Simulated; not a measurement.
# O2ErRb, r2SCAN: a self-consistent calculation at fixed positions

Program: an electronic-structure code (development build), plane waves with its own PAW datasets. The cell is disordered. It was generated, and needn't be a real material.

## Input

Lengths are in Å, energies in eV and positions fractional. Keys for the starting density, mixing and convergence are left out.

```yaml
crystal:
  lattice:
    - [3.314136, 0.759925, -0.107298]
    - [-0.00037, 4.350025, 0.314263]
    - [0.710699, -0.981857, 4.614632]
  atoms:
    - { symbol: O, position: [0.944696, 0.966645, 0.371658] }
    - { symbol: O, position: [0.712475, 0.148415, 0.669094] }
    - { symbol: Er, position: [0.359376, 0.29912, 0.28746] }
    - { symbol: Rb, position: [0.799193, 0.665583, 0.885806] }
kpoints:
  mp_grid: { grid: [5, 4, 4], shift: [0.0, 0.0, 0.0] }
magnetization:
  spin_polarized: false
scf:
  occupations: { method: fermi_dirac, width: 0.1253 }
  lower_state_search: standard
hamiltonian:
  pseudopotentials: { kind: paw }
  xc: r2scan
basis:
  ecutwfc: 500
```

## Result

- Free energy: -16509.7167 eV per cell, -4127.4292 eV per atom (its zero depends on the PAW datasets)
- Energy extrapolated to zero smearing: -16509.4691 eV per cell
- Valence electrons: 43
- k-points at the start of the run: 42
- Spin: not polarised

Electrons near each atom are the smooth valence density's integral over a sphere (radii in Å: O 0.95, Er 1.40, Rb 1.40). The spheres may overlap, only waves up to 11 Å⁻¹ are summed, and the values aren't ionic charges.

| Atom | Electrons |
|---|---|
| O 1 | 5.66 |
| O 2 | 5.65 |
| Er 3 | 20.19 |
| Rb 4 | 7.67 |

Long-wave Fourier components of the smooth valence density, as its integral over the cell times exp(-iG·r), in electrons:

| h k l | d, Å | Re | Im |
|---|---|---|---|
| 0 0 1 | 4.702 | -5.79 | -12.6 |
| 0 1 0 | 4.203 | 0.07 | -14.7 |
| 0 1 -1 | 3.407 | 7.83 | 5.63 |
| 1 0 0 | 3.301 | -5.07 | -1.33 |
| 1 1 0 | 2.950 | -5.29 | 17.0 |
| 0 1 1 | 2.917 | -16.4 | 8.97 |
| 1 0 1 | 2.841 | -14.9 | 7.97 |
| 1 0 -1 | 2.581 | 15.1 | -3.15 |
| 1 1 -1 | 2.519 | -14.1 | -10.4 |
| 1 1 1 | 2.480 | 5.76 | -1.22 |
| 0 0 2 | 2.351 | -12.9 | 8.82 |
| 1 -1 0 | 2.345 | 13.4 | -4.75 |
| 1 -1 1 | 2.245 | -5.76 | -16.0 |
| 0 1 -2 | 2.202 | 1.83 | 12.7 |

This state isn't known to be the ground state.
